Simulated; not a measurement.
# Cs2Au2, PBE: a self-consistent calculation at fixed positions

Program: an electronic-structure code (development build), plane waves with its own PAW datasets. The cell is strained, with displaced atoms. It was generated, and needn't be a real material.

## Input

Lengths are in Å, energies in eV and positions fractional. Keys for the starting density, mixing and convergence are left out.

```yaml
crystal:
  lattice:
    - [4.213578, 0.047211, -4.249088]
    - [0.033914, 4.261081, -0.013297]
    - [4.264625, 0.020617, 4.300136]
  atoms:
    - { symbol: Cs, position: [0.994053, 0.541825, 0.525023] }
    - { symbol: Cs, position: [0.512558, 0.508501, 0.006746] }
    - { symbol: Au, position: [0.006863, 0.982884, 0.021326] }
    - { symbol: Au, position: [0.478638, 0.957998, 0.51046] }
kpoints:
  mp_grid: { grid: [3, 4, 3], shift: [0.5, 0.0, 0.5] }
magnetization:
  spin_polarized: false
scf:
  occupations: { method: fermi_dirac }
  lower_state_search: "off"
hamiltonian:
  pseudopotentials: { kind: paw }
  xc: pbe
basis:
  ecutwfc: 420
```

## Result

- Free energy: -37641.3554 eV per cell, -9410.3389 eV per atom (its zero depends on the PAW datasets)
- Energy extrapolated to zero smearing: -37641.3554 eV per cell
- Valence electrons: 56
- k-points at the start of the run: 19
- Spin: not polarised

Electrons near each atom are the smooth valence density's integral over a sphere (radii in Å: Cs 1.40, Au 1.40). The spheres may overlap, only waves up to 11 Å⁻¹ are summed, and the values aren't ionic charges.

| Atom | Electrons |
|---|---|
| Cs 1 | 6.69 |
| Cs 2 | 6.69 |
| Au 3 | 17.77 |
| Au 4 | 17.77 |

Long-wave Fourier components of the smooth valence density, as its integral over the cell times exp(-iG·r), in electrons:

| h k l | d, Å | Re | Im |
|---|---|---|---|
| 0 0 1 | 6.056 | -0.04 | -0.39 |
| 1 0 0 | 5.983 | 0.15 | -2.22 |
| 1 0 -1 | 4.274 | 19.6 | 3.55 |
| 0 1 0 | 4.261 | 19.4 | 7.08 |
| 1 0 1 | 4.239 | 19.7 | -0.41 |
| 1 1 0 | 3.497 | 1.08 | -3.94 |
| 0 1 1 | 3.496 | -0.06 | -4.19 |
| 0 1 -1 | 3.473 | 0.32 | -1.49 |
| 1 -1 0 | 3.445 | 0.13 | -1.49 |
| 1 1 1 | 3.029 | 28.9 | 1.41 |
| 0 0 2 | 3.028 | 29.1 | -5.90 |
| 1 1 -1 | 3.027 | 28.3 | 7.20 |
| 1 -1 -1 | 3.008 | 29.3 | 0.41 |
| 2 0 0 | 2.992 | 28.9 | 1.87 |

This state isn't known to be the ground state.
